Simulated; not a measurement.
# Ga3Mg3La3, a composed functional: a self-consistent calculation at fixed positions

Program: an electronic-structure code (development build), plane waves with its own PAW datasets. The cell is strained, with displaced atoms. It was generated, and needn't be a real material.

## Input

Lengths are in Å, energies in eV and positions fractional. Keys for the starting density, mixing and convergence are left out.

```yaml
crystal:
  lattice:
    - [7.766915, 0.164442, -0.036464]
    - [-3.741046, 6.746975, -0.013728]
    - [-0.022045, -0.022311, 4.541044]
  atoms:
    - { symbol: Ga, position: [0.327072, 0.676192, 0.467556] }
    - { symbol: Ga, position: [0.664436, 0.321006, 0.4829] }
    - { symbol: Ga, position: [0.010995, 0.018673, 0.962182] }
    - { symbol: Mg, position: [0.229534, 0.011077, 0.485659] }
    - { symbol: Mg, position: [0.733799, 0.731753, 0.477191] }
    - { symbol: Mg, position: [0.004232, 0.22286, 0.530661] }
    - { symbol: La, position: [0.556305, 0.980131, 0.969995] }
    - { symbol: La, position: [0.418094, 0.429283, 0.003734] }
    - { symbol: La, position: [0.995338, 0.572127, 0.990172] }
kpoints:
  mp_grid: { grid: [2, 2, 2], shift: [0, 0, 0] }
magnetization:
  spin_polarized: false
scf:
  occupations: { method: cold, width: 0.0622 }
hamiltonian:
  pseudopotentials: { kind: paw }
  xc:
    exchange: pbe
    correlation: pbe
    exx: { coeff: 0.358, omega: 0.202 }
basis:
  ecutwfc: 420
```

## Result

The hybrid ran on the mesh above. Its free energy and density were then corrected to a 3×3×4 mesh, by adding the change that a PBE run showed between the two meshes.

- Free energy: -35897.7045 eV per cell, -3988.6338 eV per atom (its zero depends on the PAW datasets)
- Valence electrons: 102
- k-points at the start of the run: 8
- Spin: not polarised

Electrons near each atom are the smooth valence density's integral over a sphere (radii in Å: Ga 1.40, Mg 1.40, La 1.40). The spheres may overlap, only waves up to 11 Å⁻¹ are summed, and the values aren't ionic charges.

| Atom | Electrons |
|---|---|
| Ga 1 | 12.02 |
| Ga 2 | 11.95 |
| Ga 3 | 11.98 |
| Mg 4 | 8.90 |
| Mg 5 | 8.88 |
| Mg 6 | 8.96 |
| La 7 | 8.11 |
| La 8 | 8.13 |
| La 9 | 8.09 |

Long-wave Fourier components of the smooth valence density, as its integral over the cell times exp(-iG·r), in electrons:

| h k l | d, Å | Re | Im |
|---|---|---|---|
| 1 0 0 | 6.872 | 2.48 | -2.41 |
| 0 1 0 | 6.824 | 3.86 | -0.93 |
| 1 -1 0 | 6.628 | 4.26 | 0.80 |
| 0 0 1 | 4.541 | -15.7 | 0.33 |
| 1 1 0 | 3.999 | 17.6 | -10.2 |
| 2 -1 0 | 3.881 | 18.9 | 3.62 |
| 1 -2 0 | 3.855 | 18.0 | -0.87 |
| 1 0 -1 | 3.811 | 8.27 | -5.99 |
| 0 1 -1 | 3.797 | 2.67 | -4.18 |
| 1 0 1 | 3.766 | 6.86 | 3.97 |
| 0 1 1 | 3.764 | 9.41 | 4.50 |
| 1 -1 -1 | 3.752 | 8.32 | -0.58 |
| 1 -1 1 | 3.740 | 4.68 | 3.28 |
| 2 0 0 | 3.436 | 3.23 | -4.45 |

This state isn't known to be the ground state.
